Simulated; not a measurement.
# Pb2Ti2O6, r2SCAN: a self-consistent calculation at fixed positions

Program: an electronic-structure code (development build), plane waves with its own PAW datasets. The cell matches entry 2107525 of the Crystallography Open Database, at 1.003 times its volume per atom.

## Input

Lengths are in Å, energies in eV and positions fractional. Keys for the starting density, mixing and convergence are left out.

```yaml
crystal:
  lattice:
    - [3.93759963, 0.0, 0.0]
    - [0.0, 3.93759963, 0.0]
    - [0.0, 0.0, 8.14425204]
  atoms:
    - { symbol: Pb, position: [0.0, 0.0, 0.0] }
    - { symbol: Pb, position: [0.0, 0.0, 0.5] }
    - { symbol: Ti, position: [0.5, 0.5, 0.2642] }
    - { symbol: Ti, position: [0.5, 0.5, 0.7642] }
    - { symbol: O, position: [0.5, 0.5, 0.042] }
    - { symbol: O, position: [0.5, 0.5, 0.542] }
    - { symbol: O, position: [0.5, 0.0, 0.291] }
    - { symbol: O, position: [0.5, 0.0, 0.791] }
    - { symbol: O, position: [0.0, 0.5, 0.291] }
    - { symbol: O, position: [0.0, 0.5, 0.791] }
kpoints:
  mp_grid: { grid: [5, 5, 3], shift: [0.5, 0.5, 0.0] }
magnetization:
  spin_polarized: true
scf:
  occupations: { method: fermi_dirac }
hamiltonian:
  pseudopotentials: { kind: paw }
  xc: r2scan
basis:
  ecutwfc: 500
```

## Result

- Free energy: -32271.6824 eV per cell, -3227.1682 eV per atom (its zero depends on the PAW datasets)
- Energy extrapolated to zero smearing: -32271.6824 eV per cell
- Valence electrons: 88
- k-points at the start of the run: 12
- Spin: collinear, with every site's spin moment under 0.01 μB

Electrons near each atom are the smooth valence density's integral over a sphere (radii in Å: Pb 1.40, Ti 1.40, O 0.95). The spheres may overlap, only waves up to 11 Å⁻¹ are summed, and the values aren't ionic charges.

| Atom | Electrons |
|---|---|
| Pb 1 | 11.78 |
| Pb 2 | 11.78 |
| Ti 3 | 11.88 |
| Ti 4 | 11.88 |
| O 5 | 5.72 |
| O 6 | 5.72 |
| O 7 | 5.73 |
| O 8 | 5.73 |
| O 9 | 5.73 |
| O 10 | 5.73 |

Long-wave Fourier components of the smooth valence density, as its integral over the cell times exp(-iG·r), in electrons:

| h k l | d, Å | Re | Im |
|---|---|---|---|
| 0 0 2 | 4.072 | -7.19 | 7.98 |
| 0 1 0 | 3.938 | -8.67 | 0.00 |
| 1 0 0 | 3.938 | -8.67 | 0.00 |
| 0 1 2 | 2.831 | 19.9 | 1.97 |
| 0 1 -2 | 2.831 | 19.9 | -1.97 |
| 1 0 2 | 2.831 | 19.9 | 1.97 |
| 1 0 -2 | 2.831 | 19.9 | -1.97 |
| 1 1 0 | 2.784 | 18.6 | 0.00 |
| 1 -1 0 | 2.784 | 18.6 | 0.00 |
| 1 1 2 | 2.298 | 18.6 | -8.91 |
| 1 1 -2 | 2.298 | 18.6 | 8.91 |
| 1 -1 2 | 2.298 | 18.6 | -8.91 |
| 1 -1 -2 | 2.298 | 18.6 | 8.91 |
| 0 0 4 | 2.036 | 27.4 | -19.7 |

This state isn't known to be the ground state.
